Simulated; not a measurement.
# Ni3In3, BLYP: a self-consistent calculation at fixed positions

Program: an electronic-structure code (development build), plane waves with its own PAW datasets. The cell is a crystal's, with a point defect. It was generated, and needn't be a real material.

## Input

Lengths are in Å, energies in eV and positions fractional. Keys for the starting density, mixing and convergence are left out.

```yaml
crystal:
  lattice:
    - [4.391441, -0.00153, -0.010415]
    - [-2.197045, 3.84018, 0.017215]
    - [-0.009956, 0.013254, 4.206427]
  atoms:
    - { symbol: Ni, position: [0.486367, 0.987654, 0.997817] }
    - { symbol: Ni, position: [0.509106, 0.505527, 0.000758] }
    - { symbol: In, position: [0.99866, 0.503097, 0.996331] }
    - { symbol: Ni, position: [0.324483, 0.665375, 0.493113] }
    - { symbol: In, position: [0.671648, 0.332733, 0.512515] }
    - { symbol: In, position: [0.988516, 0.993839, 0.002783] }
kpoints:
  mp_grid: { grid: [5, 5, 4], shift: [0.5, 0.5, 0.0] }
magnetization:
  spin_polarized: false
scf:
  occupations: { method: gaussian, width: 0.0276 }
  lower_state_search: "off"
hamiltonian:
  pseudopotentials: { kind: paw }
  xc: blyp
basis:
  ecutwfc: 420
```

## Result

- Free energy: -34370.0532 eV per cell, -5728.3422 eV per atom (its zero depends on the PAW datasets)
- Energy extrapolated to zero smearing: -34370.0523 eV per cell
- Valence electrons: 93
- k-points at the start of the run: 51
- Spin: not polarised

Electrons near each atom are the smooth valence density's integral over a sphere (radii in Å: Ni 1.38, In 1.40). The spheres may overlap, only waves up to 11 Å⁻¹ are summed, and the values aren't ionic charges.

| Atom | Electrons |
|---|---|
| Ni 1 | 19.49 |
| Ni 2 | 19.51 |
| In 3 | 13.49 |
| Ni 4 | 18.25 |
| In 5 | 12.28 |
| In 6 | 13.02 |

Long-wave Fourier components of the smooth valence density, as the integral over the cell of the density times exp(-iG·r), in electrons:

| h k l | d, Å | Re | Im |
|---|---|---|---|
| 0 0 1 | 4.206 | 25.2 | 0.28 |
| 0 1 0 | 3.839 | -12.3 | 7.36 |
| 1 -1 0 | 3.813 | -13.0 | 4.58 |
| 1 0 0 | 3.811 | -23.2 | -5.19 |
| 0 1 1 | 2.845 | 11.3 | -3.37 |
| 1 -1 -1 | 2.835 | 10.1 | -4.98 |
| 0 1 -1 | 2.827 | 9.30 | -3.31 |
| 1 0 -1 | 2.826 | -1.93 | 5.89 |
| 1 0 1 | 2.823 | -3.91 | 5.71 |
| 1 -1 1 | 2.815 | 11.9 | -6.03 |
| 1 -2 0 | 2.212 | 4.86 | 1.12 |
| 1 1 0 | 2.211 | 16.8 | -1.67 |
| 2 -1 0 | 2.196 | 16.5 | 3.16 |
| 0 0 2 | 2.103 | 48.0 | 0.41 |

This state isn't known to be the ground state. Spin polarisation was switched off, and a magnetic state may lie much lower.
